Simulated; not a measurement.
# Hf2Ge4, a composed functional: a self-consistent calculation at fixed positions

Program: an electronic-structure code (development build), plane waves with its own PAW datasets. The cell is a known structure type with other elements put in, at an estimated volume, with no exact symmetry. It was generated, and needn't be a real material.

## Input

Lengths are in Å, energies in eV and positions fractional. Keys for the starting density, mixing and convergence are left out.

```yaml
crystal:
  lattice:
    - [3.90054108, 0.0410318, 0.0316426]
    - [1.86959284, -7.59185817, -0.20611163]
    - [-0.03134809, -0.11181793, -3.84960019]
  atoms:
    - { symbol: Hf, position: [0.093149, 0.794528, 0.7457] }
    - { symbol: Hf, position: [0.919465, 0.216327, 0.247635] }
    - { symbol: Ge, position: [0.753529, 0.494377, 0.76216] }
    - { symbol: Ge, position: [0.241709, 0.507437, 0.223427] }
    - { symbol: Ge, position: [0.459968, 0.124503, 0.801969] }
    - { symbol: Ge, position: [0.569083, 0.863679, 0.252182] }
kpoints:
  mp_grid: { grid: [5, 3, 5], shift: [0.0, 0.5, 0.0] }
magnetization:
  spin_polarized: false
scf:
  occupations: { method: methfessel_paxton, width: 0.0298 }
  lower_state_search: "off"
hamiltonian:
  pseudopotentials: { kind: paw }
  xc:
    exchange: { pbe: { weight: 1.0, kappa: 1.096, mu: 0.1997 } }
    correlation: pbe
basis:
  ecutwfc: 420
```

## Result

- Free energy: -48553.3012 eV per cell, -8092.2169 eV per atom (its zero depends on the PAW datasets)
- Energy extrapolated to zero smearing: -48553.3011 eV per cell
- Valence electrons: 108
- k-points at the start of the run: 38
- Spin: not polarised

Electrons near each atom are the smooth valence density's integral over a sphere (radii in Å: Hf 1.40, Ge 1.40). The spheres may overlap, only waves up to 11 Å⁻¹ are summed, and the values aren't ionic charges.

| Atom | Electrons |
|---|---|
| Hf 1 | 23.94 |
| Hf 2 | 23.93 |
| Ge 3 | 12.98 |
| Ge 4 | 12.99 |
| Ge 5 | 13.05 |
| Ge 6 | 13.07 |

Long-wave Fourier components of the smooth valence density, as its integral over the cell times exp(-iG·r), in electrons:

| h k l | d, Å | Re | Im |
|---|---|---|---|
| 0 1 0 | 7.601 | 3.44 | 0.40 |
| 0 0 1 | 3.844 | 5.80 | -0.46 |
| 0 2 0 | 3.801 | -14.8 | 2.04 |
| 1 0 0 | 3.796 | 14.3 | 0.53 |
| 1 1 0 | 3.759 | 8.80 | -1.01 |
| 0 1 1 | 3.514 | -21.5 | -1.91 |
| 0 1 -1 | 3.353 | 20.2 | -4.44 |
| 1 -1 0 | 3.121 | -19.9 | 1.03 |
| 1 2 0 | 3.060 | -24.0 | 2.04 |
| 0 2 1 | 2.785 | 3.41 | -1.03 |
| 1 0 -1 | 2.742 | -7.47 | -0.20 |
| 1 1 -1 | 2.688 | 10.0 | -0.81 |
| 1 1 1 | 2.687 | -15.1 | 4.54 |
| 1 0 1 | 2.662 | 1.82 | -2.24 |

This state isn't known to be the ground state.
